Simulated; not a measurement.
# B9Zr3, r2SCAN: a self-consistent calculation at fixed positions

Program: an electronic-structure code (development build), plane waves with its own PAW datasets. The cell is a known structure type with other elements put in, at an estimated volume. It was generated, and needn't be a real material.

## Input

Lengths are in Å, energies in eV and positions fractional. Keys for the starting density, mixing and convergence are left out.

```yaml
crystal:
  lattice:
    - [0.0, 4.663572, 0.0]
    - [4.663572, 0.0, 0.0]
    - [2.331786, 2.331786, -5.559955]
  atoms:
    - { symbol: B, position: [0.6084, 0.305, 0.7832] }
    - { symbol: B, position: [0.695, 0.3916, 0.2168] }
    - { symbol: B, position: [0.6084, 0.9118, 0.7832] }
    - { symbol: B, position: [0.0882, 0.3916, 0.2168] }
    - { symbol: B, position: [0.5, 0.5, 0.0] }
    - { symbol: B, position: [0.7792, 0.5726, 0.4416] }
    - { symbol: B, position: [0.4274, 0.2208, 0.5584] }
    - { symbol: B, position: [0.7792, 0.9858, 0.4416] }
    - { symbol: B, position: [0.0142, 0.2208, 0.5584] }
    - { symbol: Zr, position: [0.1278, 0.6278, 0.7444] }
    - { symbol: Zr, position: [0.3722, 0.8722, 0.2556] }
    - { symbol: Zr, position: [0.0, 0.0, 0.0] }
kpoints:
  mp_grid: { grid: [4, 4, 3], shift: [0.0, 0.0, 0.0] }
magnetization:
  spin_polarized: false
scf:
  occupations: { method: fermi_dirac }
  lower_state_search: "off"
hamiltonian:
  pseudopotentials: { kind: paw }
  xc: r2scan
basis:
  ecutwfc: 500
```

## Result

- Free energy: -13990.5248 eV per cell, -1165.8771 eV per atom (its zero depends on the PAW datasets)
- Energy extrapolated to zero smearing: -13990.4356 eV per cell
- Valence electrons: 63
- k-points at the start of the run: 17
- Spin: not polarised

Electrons near each atom are the smooth valence density's integral over a sphere (radii in Å: B 1.15, Zr 1.40). The spheres may overlap, only waves up to 11 Å⁻¹ are summed, and the values aren't ionic charges.

| Atom | Electrons |
|---|---|
| B 1 | 3.03 |
| B 2 | 3.03 |
| B 3 | 3.03 |
| B 4 | 3.03 |
| B 5 | 3.07 |
| B 6 | 2.90 |
| B 7 | 2.90 |
| B 8 | 2.90 |
| B 9 | 2.90 |
| Zr 10 | 10.36 |
| Zr 11 | 10.36 |
| Zr 12 | 10.47 |

Long-wave Fourier components of the smooth valence density, as its integral over the cell times exp(-iG·r), in electrons:

| h k l | d, Å | Re | Im |
|---|---|---|---|
| 0 0 1 | 5.560 | 4.42 | 0.00 |
| 0 1 0 | 4.301 | 5.07 | 5.62 |
| 0 1 1 | 4.301 | 5.07 | -5.62 |
| 1 0 0 | 4.301 | 5.07 | -5.62 |
| 1 0 1 | 4.301 | 5.07 | 5.62 |
| 1 1 1 | 3.298 | -5.37 | 0.00 |
| 1 -1 0 | 3.298 | -5.37 | 0.00 |
| 0 1 2 | 2.902 | 3.45 | -6.04 |
| 0 1 -1 | 2.902 | 3.45 | 6.04 |
| 1 0 2 | 2.902 | 3.45 | 6.04 |
| 1 0 -1 | 2.902 | 3.45 | -6.04 |
| 1 1 0 | 2.836 | 5.57 | 0.00 |
| 1 1 2 | 2.836 | 5.57 | 0.00 |
| 1 -1 1 | 2.836 | 5.57 | 0.00 |

This state isn't known to be the ground state.
